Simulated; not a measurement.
# TiCs2Cl6, PBE: a self-consistent calculation at fixed positions

Program: an electronic-structure code (development build), plane waves with its own PAW datasets. The cell is a slab in vacuum. It was generated, and needn't be a real material.

## Input

Lengths are in Å, energies in eV and positions fractional. Keys for the starting density, mixing and convergence are left out.

```yaml
crystal:
  lattice:
    - [7.078713, 0.0, 0.0]
    - [0.29655, 10.189717, 0.0]
    - [0.0, 0.0, 15.77168]
  atoms:
    - { symbol: Ti, position: [0.097134, 0.108026, 0.05667] }
    - { symbol: Cs, position: [0.61869, 0.361483, 0.054969] }
    - { symbol: Cs, position: [0.608798, 0.864488, 0.054144] }
    - { symbol: Cl, position: [0.334987, 0.123613, 0.1569] }
    - { symbol: Cl, position: [0.833793, 0.612199, 0.178902] }
    - { symbol: Cl, position: [0.377702, 0.625961, 0.177957] }
    - { symbol: Cl, position: [0.864945, 0.114692, 0.157352] }
    - { symbol: Cl, position: [0.10903, 0.344098, 0.052787] }
    - { symbol: Cl, position: [0.10885, 0.885756, 0.051625] }
kpoints:
  mp_grid: { grid: [3, 2, 1], shift: [0.0, 0.5, 0.0] }
magnetization:
  spin_polarized: false
scf:
  occupations: { method: fermi_dirac }
  lower_state_search: "off"
hamiltonian:
  pseudopotentials: { kind: paw }
  xc: pbe
basis:
  ecutwfc: 420
```

## Result

- Free energy: -20329.4208 eV per cell, -2258.8245 eV per atom (its zero depends on the PAW datasets)
- Energy extrapolated to zero smearing: -20329.2916 eV per cell
- Valence electrons: 72
- k-points at the start of the run: 3
- Spin: not polarised

Electrons near each atom are the smooth valence density's integral over a sphere (radii in Å: Ti 1.40, Cs 1.40, Cl 1.28). The spheres may overlap, only waves up to 11 Å⁻¹ are summed, and the values aren't ionic charges.

| Atom | Electrons |
|---|---|
| Ti 1 | 10.95 |
| Cs 2 | 6.68 |
| Cs 3 | 6.67 |
| Cl 4 | 6.19 |
| Cl 5 | 6.04 |
| Cl 6 | 6.03 |
| Cl 7 | 6.20 |
| Cl 8 | 6.18 |
| Cl 9 | 6.21 |

Long-wave Fourier components of the smooth valence density, as its integral over the cell times exp(-iG·r), in electrons:

| h k l | d, Å | Re | Im |
|---|---|---|---|
| 0 0 1 | 15.772 | 53.2 | -38.5 |
| 0 1 0 | 10.190 | 9.72 | -7.98 |
| 0 1 1 | 8.559 | 8.15 | -11.0 |
| 0 1 -1 | 8.559 | 12.3 | -5.98 |
| 0 0 2 | 7.886 | 16.4 | -46.3 |
| 1 0 0 | 7.076 | 7.42 | -4.50 |
| 1 0 1 | 6.456 | 6.08 | -6.70 |
| 1 0 -1 | 6.456 | 8.45 | -2.41 |
| 0 1 2 | 6.236 | 3.14 | -14.8 |
| 0 1 -2 | 6.236 | 15.3 | -0.64 |
| 1 1 0 | 5.893 | 3.50 | -14.3 |
| 1 -1 0 | 5.734 | 13.5 | 1.03 |
| 1 1 1 | 5.520 | -3.43 | -13.2 |
| 1 1 -1 | 5.520 | 9.47 | -10.3 |

This state isn't known to be the ground state.
